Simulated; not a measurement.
# I2N2Ta2, PBEsol: a self-consistent calculation at fixed positions

Program: an electronic-structure code (development build), plane waves with its own PAW datasets. The cell is a known structure type with other elements put in, then strained and with its atoms displaced. It was generated, and needn't be a real material.

## Input

Lengths are in Å, energies in eV and positions fractional. Keys for the starting density, mixing and convergence are left out.

```yaml
crystal:
  lattice:
    - [3.826131, -0.016924, -0.115553]
    - [-0.016924, 3.762767, 0.039096]
    - [-0.266612, 0.090205, 9.154018]
  atoms:
    - { symbol: I, position: [0.942481, 0.51367, 0.661197] }
    - { symbol: I, position: [0.493987, 0.948908, 0.332151] }
    - { symbol: "N", position: [0.01832, 0.005162, 0.980504] }
    - { symbol: "N", position: [0.478475, 0.588383, 0.020502] }
    - { symbol: Ta, position: [0.988783, 0.513022, 0.118338] }
    - { symbol: Ta, position: [0.517452, 0.039491, 0.881165] }
kpoints:
  mp_grid: { grid: [5, 5, 2], shift: [0.5, 0.0, 0.0] }
magnetization:
  spin_polarized: false
scf:
  occupations: { method: cold, width: 0.0117 }
  lower_state_search: "off"
hamiltonian:
  pseudopotentials: { kind: paw }
  xc: pbesol
basis:
  ecutwfc: 420
```

## Result

- Free energy: -35236.3923 eV per cell, -5872.7320 eV per atom (its zero depends on the PAW datasets)
- Energy extrapolated to zero smearing: -35236.3923 eV per cell
- Valence electrons: 70
- k-points at the start of the run: 26
- Spin: not polarised

Electrons near each atom are the smooth valence density's integral over a sphere (radii in Å: I 1.40, N 1.02, Ta 1.40). The spheres may overlap, only waves up to 11 Å⁻¹ are summed, and the values aren't ionic charges.

| Atom | Electrons |
|---|---|
| I 1 | 15.04 |
| I 2 | 15.04 |
| N 3 | 4.90 |
| N 4 | 4.91 |
| Ta 5 | 11.07 |
| Ta 6 | 11.11 |

Long-wave Fourier components of the smooth valence density, as its integral over the cell times exp(-iG·r), in electrons:

| h k l | d, Å | Re | Im |
|---|---|---|---|
| 0 0 1 | 9.140 | 10.7 | -0.34 |
| 0 0 2 | 4.570 | -2.71 | -0.59 |
| 1 0 0 | 3.821 | -0.72 | 4.29 |
| 0 1 0 | 3.762 | -0.20 | 5.45 |
| 1 0 -1 | 3.602 | 4.14 | -11.7 |
| 0 1 1 | 3.503 | 5.36 | -9.40 |
| 0 1 -1 | 3.455 | -3.15 | 6.76 |
| 1 0 1 | 3.454 | -3.96 | 7.85 |
| 0 0 3 | 3.047 | 19.0 | 1.19 |
| 1 0 -2 | 3.021 | -2.19 | 26.2 |
| 0 1 2 | 2.933 | 0.61 | 30.3 |
| 0 1 -2 | 2.877 | -0.62 | -30.6 |
| 1 0 2 | 2.850 | 4.12 | -28.7 |
| 1 -1 0 | 2.692 | -22.8 | -1.31 |

This state isn't known to be the ground state.
